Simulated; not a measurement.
# SrHfO3, PBE +U with spin-orbit coupling: a self-consistent calculation at fixed positions

Program: an electronic-structure code (development build), plane waves with its own PAW datasets. The cell is strained, with displaced atoms. It was generated, and needn't be a real material.

## Input

Lengths are in Å, energies in eV and positions fractional. Keys for the starting density, mixing and convergence are left out.

```yaml
crystal:
  lattice:
    - [4.094439, 0.000139, -0.001217]
    - [0.000139, 4.114911, -0.009846]
    - [-0.001217, -0.009846, 4.113655]
  atoms:
    - { symbol: Sr, position: [0.963739, 0.021828, 0.989173] }
    - { symbol: Hf, position: [0.489139, 0.462162, 0.501767] }
    - { symbol: O, position: [0.531673, 0.487334, 0.044414] }
    - { symbol: O, position: [0.03715, 0.444007, 0.500752] }
    - { symbol: O, position: [0.521353, 0.954984, 0.481947] }
kpoints:
  mp_grid: { grid: [5, 5, 5], shift: [0.5, 0.0, 0.0] }
magnetization:
  noncollinear: true
  spin_orbit: true
scf:
  occupations: { method: fermi_dirac, width: 0.0297 }
hamiltonian:
  pseudopotentials: { kind: paw_fr }
  xc: pbe
  hubbard:
    projectors: all-electron-ortho-atomic
    sites: [{ species: Hf, l: d, u_eff: 2.76 }]
basis:
  ecutwfc: 420
```

## Result

- Free energy: -20992.8747 eV per cell, -4198.5749 eV per atom (its zero depends on the PAW datasets)
- Energy extrapolated to zero smearing: -20992.8747 eV per cell
- Valence electrons: 54
- k-points at the start of the run: 63
- Spin: spinor wavefunctions, with every site's spin moment under 0.01 μB

Electrons near each atom are the smooth valence density's integral over a sphere (radii in Å: Sr 1.40, Hf 1.40, O 0.95). The spheres may overlap, only waves up to 11 Å⁻¹ are summed, and the values aren't ionic charges.

| Atom | Electrons |
|---|---|
| Sr 1 | 8.02 |
| Hf 2 | 24.91 |
| O 3 | 5.82 |
| O 4 | 5.85 |
| O 5 | 5.78 |

Eigenvalues of the Hubbard occupation matrices (spin and orbital together):

- Hf 2 5d: 0.19 0.19 0.21 0.21 0.21 0.21 0.29 0.29 0.30 0.30

Long-wave Fourier components of the smooth valence density, as the integral over the cell of the density times exp(-iG·r), in electrons:

| h k l | d, Å | Re | Im |
|---|---|---|---|
| 0 1 0 | 4.115 | -18.8 | -6.45 |
| 0 0 1 | 4.114 | -19.6 | -1.40 |
| 1 0 0 | 4.094 | -19.5 | 0.58 |
| 0 1 -1 | 2.916 | 16.5 | 2.51 |
| 1 0 -1 | 2.903 | 16.8 | 1.63 |
| 1 1 0 | 2.902 | 16.2 | 3.80 |
| 1 -1 0 | 2.902 | 17.4 | 1.82 |
| 0 1 1 | 2.902 | 16.7 | 4.20 |
| 1 0 1 | 2.901 | 17.4 | 5.33 |
| 1 1 -1 | 2.376 | 0.75 | -3.27 |
| 1 -1 1 | 2.375 | -1.39 | -1.23 |
| 1 -1 -1 | 2.368 | -1.02 | -0.73 |
| 1 1 1 | 2.367 | 0.21 | -3.78 |
| 0 2 0 | 2.057 | 21.9 | 9.43 |

This state isn't known to be the ground state.
